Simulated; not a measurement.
# Co4Rh4O8, PBE: a self-consistent calculation at fixed positions

Program: an electronic-structure code (development build), plane waves with its own PAW datasets. The cell is a known structure type with other elements put in, then strained and with its atoms displaced. It was generated, and needn't be a real material.

## Input

Lengths are in Å, energies in eV and positions fractional. Keys for the starting density, mixing and convergence are left out.

```yaml
crystal:
  lattice:
    - [5.317474, 0.060209, 0.00106]
    - [0.075749, 6.799197, -0.099852]
    - [0.001005, -0.075239, 5.237738]
  atoms:
    - { symbol: Co, position: [0.056466, 0.122371, 0.993694] }
    - { symbol: Co, position: [0.913877, 0.870879, 0.486755] }
    - { symbol: Co, position: [0.432306, 0.613723, 0.511333] }
    - { symbol: Co, position: [0.559812, 0.369366, 0.006651] }
    - { symbol: Rh, position: [0.40533, 0.15324, 0.511522] }
    - { symbol: Rh, position: [0.584827, 0.859459, 0.015197] }
    - { symbol: Rh, position: [0.089529, 0.616588, 0.998146] }
    - { symbol: Rh, position: [0.873868, 0.362613, 0.498408] }
    - { symbol: O, position: [0.094389, 0.111054, 0.346958] }
    - { symbol: O, position: [0.986545, 0.906847, 0.813812] }
    - { symbol: O, position: [0.459929, 0.589868, 0.839632] }
    - { symbol: O, position: [0.527935, 0.367993, 0.313161] }
    - { symbol: O, position: [0.392346, 0.146631, 0.892112] }
    - { symbol: O, position: [0.618224, 0.890686, 0.440011] }
    - { symbol: O, position: [0.143792, 0.599021, 0.433499] }
    - { symbol: O, position: [0.878862, 0.385045, 0.911422] }
kpoints:
  mp_grid: { grid: [4, 3, 4], shift: [0.0, 0.5, 0.5] }
magnetization:
  spin_polarized: false
scf:
  occupations: { method: fermi_dirac }
  lower_state_search: "off"
hamiltonian:
  pseudopotentials: { kind: paw }
  xc: pbe
basis:
  ecutwfc: 420
```

## Result

- Free energy: -50636.5510 eV per cell, -3164.7844 eV per atom (its zero depends on the PAW datasets)
- Energy extrapolated to zero smearing: -50636.2334 eV per cell
- Valence electrons: 184
- k-points at the start of the run: 24
- Spin: not polarised

Electrons near each atom are the smooth valence density's integral over a sphere (radii in Å: Co 1.39, Rh 1.40, O 0.95). The spheres may overlap, only waves up to 11 Å⁻¹ are summed, and the values aren't ionic charges.

| Atom | Electrons |
|---|---|
| Co 1 | 17.48 |
| Co 2 | 17.99 |
| Co 3 | 18.20 |
| Co 4 | 18.63 |
| Rh 5 | 16.67 |
| Rh 6 | 15.93 |
| Rh 7 | 16.08 |
| Rh 8 | 16.12 |
| O 9 | 5.70 |
| O 10 | 5.69 |
| O 11 | 5.73 |
| O 12 | 5.88 |
| O 13 | 5.68 |
| O 14 | 5.77 |
| O 15 | 5.75 |
| O 16 | 5.68 |

Long-wave Fourier components of the smooth valence density, as its integral over the cell times exp(-iG·r), in electrons:

| h k l | d, Å | Re | Im |
|---|---|---|---|
| 0 1 0 | 6.796 | -3.93 | -5.82 |
| 1 0 0 | 5.316 | -4.28 | 0.49 |
| 0 0 1 | 5.236 | -1.25 | 1.69 |
| 1 1 0 | 4.234 | 12.3 | 4.26 |
| 0 1 -1 | 4.207 | 1.46 | -5.42 |
| 1 -1 0 | 4.142 | 14.9 | -1.10 |
| 0 1 1 | 4.091 | -3.63 | -6.88 |
| 1 0 1 | 3.732 | 3.35 | -1.11 |
| 1 0 -1 | 3.729 | 0.09 | -2.43 |
| 0 2 0 | 3.398 | -0.19 | 0.96 |
| 1 1 -1 | 3.321 | -2.15 | -8.48 |
| 1 -1 1 | 3.278 | -0.88 | -2.60 |
| 1 1 1 | 3.264 | 2.41 | -4.43 |
| 1 -1 -1 | 3.220 | -3.38 | -2.34 |

This state isn't known to be the ground state.
